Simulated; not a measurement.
# Al2Ge2K2, PBE: a self-consistent calculation at fixed positions

Program: an electronic-structure code (development build), plane waves with its own PAW datasets. The cell is a known structure type with other elements put in, at an estimated volume. It was generated, and needn't be a real material.

## Input

Lengths are in Å, energies in eV and positions fractional. Keys for the starting density, mixing and convergence are left out.

```yaml
crystal:
  lattice:
    - [4.620298, 0.0, 0.0]
    - [0.0, 4.620298, 0.0]
    - [0.0, 0.0, 8.245025]
  atoms:
    - { symbol: Al, position: [0.75, 0.25, 0.0] }
    - { symbol: Al, position: [0.25, 0.75, 0.0] }
    - { symbol: Ge, position: [0.25, 0.25, 0.223] }
    - { symbol: Ge, position: [0.75, 0.75, 0.777] }
    - { symbol: K, position: [0.25, 0.25, 0.622] }
    - { symbol: K, position: [0.75, 0.75, 0.378] }
kpoints:
  mp_grid: { grid: [4, 4, 3], shift: [0.5, 0.5, 0.0] }
magnetization:
  spin_polarized: false
scf:
  occupations: { method: gaussian, width: 0.1206 }
  lower_state_search: "off"
hamiltonian:
  pseudopotentials: { kind: paw }
  xc: pbe
basis:
  ecutwfc: 420
```

## Result

- Free energy: -12740.7631 eV per cell, -2123.4605 eV per atom (its zero depends on the PAW datasets)
- Energy extrapolated to zero smearing: -12740.7631 eV per cell
- Valence electrons: 52
- k-points at the start of the run: 6
- Spin: not polarised

Electrons near each atom are the smooth valence density's integral over a sphere (radii in Å: Al 1.40, Ge 1.40, K 1.40). The spheres may overlap, only waves up to 11 Å⁻¹ are summed, and the values aren't ionic charges.

| Atom | Electrons |
|---|---|
| Al 1 | 1.68 |
| Al 2 | 1.68 |
| Ge 3 | 12.74 |
| Ge 4 | 12.74 |
| K 5 | 7.83 |
| K 6 | 7.83 |

Long-wave Fourier components of the smooth valence density, as its integral over the cell times exp(-iG·r), in electrons:

| h k l | d, Å | Re | Im |
|---|---|---|---|
| 0 0 1 | 8.245 | -2.29 | 0.00 |
| 0 0 2 | 4.122 | -18.7 | 0.00 |
| 0 1 1 | 4.031 | -13.5 | 0.00 |
| 0 1 -1 | 4.031 | 13.5 | 0.00 |
| 1 0 1 | 4.031 | -13.5 | 0.00 |
| 1 0 -1 | 4.031 | 13.5 | 0.00 |
| 1 1 0 | 3.267 | -29.9 | 0.00 |
| 1 -1 0 | 3.267 | 29.9 | 0.00 |
| 0 1 2 | 3.076 | -16.8 | 0.00 |
| 0 1 -2 | 3.076 | 16.8 | 0.00 |
| 1 0 2 | 3.076 | -16.8 | 0.00 |
| 1 0 -2 | 3.076 | 16.8 | 0.00 |
| 1 1 1 | 3.037 | 5.07 | 0.00 |
| 1 1 -1 | 3.037 | 5.07 | 0.00 |

This state isn't known to be the ground state.
